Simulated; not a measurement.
# PGeSe3, HSE06: a self-consistent calculation at fixed positions

Program: an electronic-structure code (development build), plane waves with its own PAW datasets. The cell is a known structure type with other elements put in, then strained and with its atoms displaced. It was generated, and needn't be a real material.

## Input

Lengths are in Å, energies in eV and positions fractional. Keys for the starting density, mixing and convergence are left out.

```yaml
crystal:
  lattice:
    - [4.96304, -0.00203, -0.0019]
    - [-0.00203, 4.961339, 0.003171]
    - [-0.0019, 0.003171, 4.967313]
  atoms:
    - { symbol: P, position: [0.488979, 0.480801, 0.464589] }
    - { symbol: Ge, position: [0.049097, 0.984274, 0.994135] }
    - { symbol: Se, position: [0.997752, 0.479069, 0.561969] }
    - { symbol: Se, position: [0.48242, 0.997098, 0.513675] }
    - { symbol: Se, position: [0.510372, 0.511167, 0.024961] }
kpoints:
  mp_grid: { grid: [2, 2, 2], shift: [0, 0, 0] }
magnetization:
  spin_polarized: false
scf:
  occupations: { method: fermi_dirac, width: 0.0775 }
hamiltonian:
  pseudopotentials: { kind: paw }
  xc: hse06
basis:
  ecutwfc: 420
```

## Result

The hybrid ran on the mesh above. Its free energy and density were then corrected to a 4×4×4 mesh, by adding the change that a PBE run showed between the two meshes.

- Free energy: -21461.2301 eV per cell, -4292.2460 eV per atom (its zero depends on the PAW datasets)
- Valence electrons: 67
- k-points at the start of the run: 8
- Spin: not polarised

Electrons near each atom are the smooth valence density's integral over a sphere (radii in Å: P 1.39, Ge 1.40, Se 1.40). The spheres may overlap, only waves up to 11 Å⁻¹ are summed, and the values aren't ionic charges.

| Atom | Electrons |
|---|---|
| P 1 | 4.67 |
| Ge 2 | 12.09 |
| Se 3 | 14.87 |
| Se 4 | 14.91 |
| Se 5 | 15.05 |

Long-wave Fourier components of the smooth valence density, as its integral over the cell times exp(-iG·r), in electrons:

| h k l | d, Å | Re | Im |
|---|---|---|---|
| 0 0 1 | 4.967 | -4.27 | 3.94 |
| 1 0 0 | 4.963 | -5.72 | -4.22 |
| 0 1 0 | 4.961 | -5.14 | 0.18 |
| 0 1 1 | 3.513 | 0.20 | 2.61 |
| 1 0 -1 | 3.512 | 0.63 | -7.28 |
| 1 -1 0 | 3.510 | -0.19 | -3.82 |
| 1 0 1 | 3.510 | 1.13 | 5.21 |
| 0 1 -1 | 3.508 | -1.04 | 4.03 |
| 1 1 0 | 3.507 | 0.35 | -6.57 |
| 1 -1 -1 | 2.869 | 37.7 | 2.88 |
| 1 1 1 | 2.866 | 38.4 | -7.32 |
| 1 -1 1 | 2.865 | 37.1 | -10.2 |
| 1 1 -1 | 2.865 | 37.3 | 5.65 |
| 0 0 2 | 2.484 | 34.4 | -10.1 |

This state isn't known to be the ground state.
